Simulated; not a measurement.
# Ca4Sb8, LDA with spin-orbit coupling: a self-consistent calculation at fixed positions

Program: an electronic-structure code (development build), plane waves with its own PAW datasets. The cell is a known structure type with other elements put in, at an estimated volume. It was generated, and needn't be a real material.

## Input

Lengths are in Å, energies in eV and positions fractional. Keys for the starting density, mixing and convergence are left out.

```yaml
crystal:
  lattice:
    - [7.628781, 0.0, 0.0]
    - [0.0, 4.60339, 0.0]
    - [0.0, 0.0, 8.73292]
  atoms:
    - { symbol: Ca, position: [0.26043, 0.25, 0.39014] }
    - { symbol: Ca, position: [0.23957, 0.75, 0.89014] }
    - { symbol: Ca, position: [0.76043, 0.25, 0.10986] }
    - { symbol: Ca, position: [0.73957, 0.75, 0.60986] }
    - { symbol: Sb, position: [0.138, 0.25, 0.072] }
    - { symbol: Sb, position: [0.362, 0.75, 0.572] }
    - { symbol: Sb, position: [0.638, 0.25, 0.428] }
    - { symbol: Sb, position: [0.862, 0.75, 0.928] }
    - { symbol: Sb, position: [0.029, 0.25, 0.672] }
    - { symbol: Sb, position: [0.471, 0.75, 0.172] }
    - { symbol: Sb, position: [0.529, 0.25, 0.828] }
    - { symbol: Sb, position: [0.971, 0.75, 0.328] }
kpoints:
  mp_grid: { grid: [3, 4, 2], shift: [0.5, 0.5, 0.0] }
magnetization:
  noncollinear: true
  spin_orbit: true
scf:
  occupations: { method: methfessel_paxton, width: 0.0238 }
hamiltonian:
  pseudopotentials: { kind: paw_fr }
  xc: lda
basis:
  ecutwfc: 420
```

## Result

- Free energy: -57798.9913 eV per cell, -4816.5826 eV per atom (its zero depends on the PAW datasets)
- Energy extrapolated to zero smearing: -57798.9911 eV per cell
- Valence electrons: 160
- k-points at the start of the run: 8
- Spin: spinor wavefunctions, with every site's spin moment under 0.01 μB

Electrons near each atom are the smooth valence density's integral over a sphere (radii in Å: Ca 1.40, Sb 1.40). The spheres may overlap, only waves up to 11 Å⁻¹ are summed, and the values aren't ionic charges.

| Atom | Electrons |
|---|---|
| Ca 1 | 8.71 |
| Ca 2 | 8.71 |
| Ca 3 | 8.71 |
| Ca 4 | 8.71 |
| Sb 5 | 13.19 |
| Sb 6 | 13.19 |
| Sb 7 | 13.19 |
| Sb 8 | 13.19 |
| Sb 9 | 13.05 |
| Sb 10 | 13.05 |
| Sb 11 | 13.05 |
| Sb 12 | 13.05 |

Long-wave Fourier components of the smooth valence density, as the integral over the cell of the density times exp(-iG·r), in electrons:

| h k l | d, Å | Re | Im |
|---|---|---|---|
| 1 0 1 | 5.745 | 7.69 | 0.00 |
| 1 0 -1 | 5.745 | 7.69 | 0.00 |
| 0 0 2 | 4.367 | 8.36 | 0.00 |
| 0 1 1 | 4.072 | 1.74 | 0.00 |
| 0 1 -1 | 4.072 | -1.74 | 0.00 |
| 2 0 0 | 3.814 | 5.93 | 0.00 |
| 1 0 2 | 3.790 | -5.40 | 0.00 |
| 1 0 -2 | 3.790 | 5.40 | 0.00 |
| 1 1 1 | 3.592 | -4.57 | 0.00 |
| 1 1 -1 | 3.592 | -4.57 | 0.00 |
| 1 -1 1 | 3.592 | 4.57 | 0.00 |
| 1 -1 -1 | 3.592 | 4.57 | 0.00 |
| 2 0 1 | 3.495 | -2.60 | 0.00 |
| 2 0 -1 | 3.495 | 2.60 | 0.00 |

This state isn't known to be the ground state.
